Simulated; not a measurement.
# B2Ni2Pr, PBE: a self-consistent calculation at fixed positions

Program: an electronic-structure code (development build), plane waves with its own PAW datasets. The cell is a known structure type with other elements put in, then strained and with its atoms displaced. It was generated, and needn't be a real material.

## Input

Lengths are in Å, energies in eV and positions fractional. Keys for the starting density, mixing and convergence are left out.

```yaml
crystal:
  lattice:
    - [-0.022124, 3.740515, -0.004945]
    - [3.818038, -0.022124, 0.047147]
    - [1.841092, 1.86516, -4.569853]
  atoms:
    - { symbol: B, position: [0.325487, 0.343425, 0.259498] }
    - { symbol: B, position: [0.552301, 0.623149, 0.738065] }
    - { symbol: Ni, position: [0.806829, 0.246723, 0.458157] }
    - { symbol: Ni, position: [0.259556, 0.754976, 0.510095] }
    - { symbol: Pr, position: [0.984119, 0.028393, 0.996881] }
kpoints:
  mp_grid: { grid: [5, 5, 4], shift: [0.0, 0.5, 0.0] }
magnetization:
  spin_polarized: false
scf:
  occupations: { method: fermi_dirac }
  lower_state_search: "off"
hamiltonian:
  pseudopotentials: { kind: paw }
  xc: pbe
basis:
  ecutwfc: 420
```

## Result

- Free energy: -18926.1046 eV per cell, -3785.2209 eV per atom (its zero depends on the PAW datasets)
- Energy extrapolated to zero smearing: -18925.9066 eV per cell
- Valence electrons: 55
- k-points at the start of the run: 51
- Spin: not polarised

Electrons near each atom are the smooth valence density's integral over a sphere (radii in Å: B 1.15, Ni 1.38, Pr 1.40). The spheres may overlap, only waves up to 11 Å⁻¹ are summed, and the values aren't ionic charges.

| Atom | Electrons |
|---|---|
| B 1 | 2.89 |
| B 2 | 2.77 |
| Ni 3 | 18.12 |
| Ni 4 | 18.11 |
| Pr 5 | 10.51 |

Long-wave Fourier components of the smooth valence density, as its integral over the cell times exp(-iG·r), in electrons:

| h k l | d, Å | Re | Im |
|---|---|---|---|
| 0 0 1 | 4.590 | -22.6 | -2.94 |
| 0 1 0 | 3.556 | 5.38 | -1.51 |
| 0 1 1 | 3.494 | -1.22 | -1.91 |
| 1 0 1 | 3.467 | 5.30 | -0.04 |
| 1 0 0 | 3.461 | 8.59 | -1.22 |
| 1 -1 0 | 2.687 | -18.2 | 7.06 |
| 1 1 1 | 2.656 | -18.9 | 3.78 |
| 0 1 -1 | 2.417 | 8.45 | -0.96 |
| 1 0 2 | 2.371 | 0.64 | 1.14 |
| 1 0 -1 | 2.366 | -2.29 | 2.99 |
| 0 1 2 | 2.359 | 12.8 | 1.23 |
| 1 -1 1 | 2.339 | 26.4 | -1.59 |
| 1 1 0 | 2.314 | 26.0 | -5.25 |
| 1 -1 -1 | 2.300 | 24.3 | -5.69 |

This state isn't known to be the ground state.
